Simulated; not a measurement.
# CuF2Mo, PBE0: a self-consistent calculation at fixed positions

Program: an electronic-structure code (development build), plane waves with its own PAW datasets. The cell is a known structure type with other elements put in, at an estimated volume. It was generated, and needn't be a real material.

## Input

Lengths are in Å, energies in eV and positions fractional. Keys for the starting density, mixing and convergence are left out.

```yaml
crystal:
  lattice:
    - [3.13719483, 0.0, 0.0]
    - [-1.56859791, 2.71689127, 0.0]
    - [0.0, -1.81125657, 6.01399494]
  atoms:
    - { symbol: Cu, position: [0.0, 0.0, 0.0], spin: 1.0 }
    - { symbol: F, position: [0.10792, 0.21584, 0.32376] }
    - { symbol: F, position: [0.89208, 0.78416, 0.67624] }
    - { symbol: Mo, position: [0.5, 0.0, 0.5], spin: -2.0 }
kpoints:
  mp_grid: { grid: [7, 7, 3], shift: [0, 0, 0] }
magnetization:
  spin_polarized: true
scf:
  occupations: { method: fermi_dirac }
hamiltonian:
  pseudopotentials: { kind: paw }
  xc: pbe0
basis:
  ecutwfc: 420
```

## Result

- Free energy: -13193.7648 eV per cell, -3298.4412 eV per atom (its zero depends on the PAW datasets)
- Energy extrapolated to zero smearing: -13193.7599 eV per cell
- Valence electrons: 47
- k-points at the start of the run: 44
- Spin: collinear
- Total spin moment of the cell: about -2.1 μB

Electrons near each atom are the smooth valence density's integral over a sphere (radii in Å: Cu 1.40, F 0.96, Mo 1.40). The spheres may overlap, only waves up to 11 Å⁻¹ are summed, and the values aren't ionic charges. The spin moments are the program's own, from other spheres that don't overlap.

| Atom | Electrons | Spin moment, μB |
|---|---|---|
| Cu 1 | 18.59 | -0.04 |
| F 2 | 6.86 | -0.04 |
| F 3 | 6.86 | -0.04 |
| Mo 4 | 12.90 | -1.18 |

Long-wave Fourier components of the smooth valence density, as its integral over the cell times exp(-iG·r), in electrons:

| h k l | d, Å | Re | Im |
|---|---|---|---|
| 0 0 1 | 6.014 | 0.07 | 0.00 |
| 0 0 2 | 3.007 | 16.1 | 0.00 |
| 1 0 0 | 2.687 | 14.9 | 0.00 |
| 1 -1 0 | 2.687 | 14.9 | 0.00 |
| 0 1 -1 | 2.687 | 14.9 | 0.00 |
| 0 1 0 | 2.602 | 22.3 | 0.00 |
| 1 0 -1 | 2.602 | 22.3 | 0.00 |
| 1 -1 1 | 2.602 | 22.3 | 0.00 |
| 1 0 1 | 2.327 | 10.1 | 0.00 |
| 0 1 -2 | 2.327 | 10.2 | 0.00 |
| 1 -1 -1 | 2.327 | 10.2 | 0.00 |
| 0 1 1 | 2.171 | -1.22 | 0.00 |
| 1 0 -2 | 2.171 | -1.25 | 0.00 |
| 1 -1 2 | 2.171 | -1.22 | 0.00 |

This state isn't known to be the ground state.
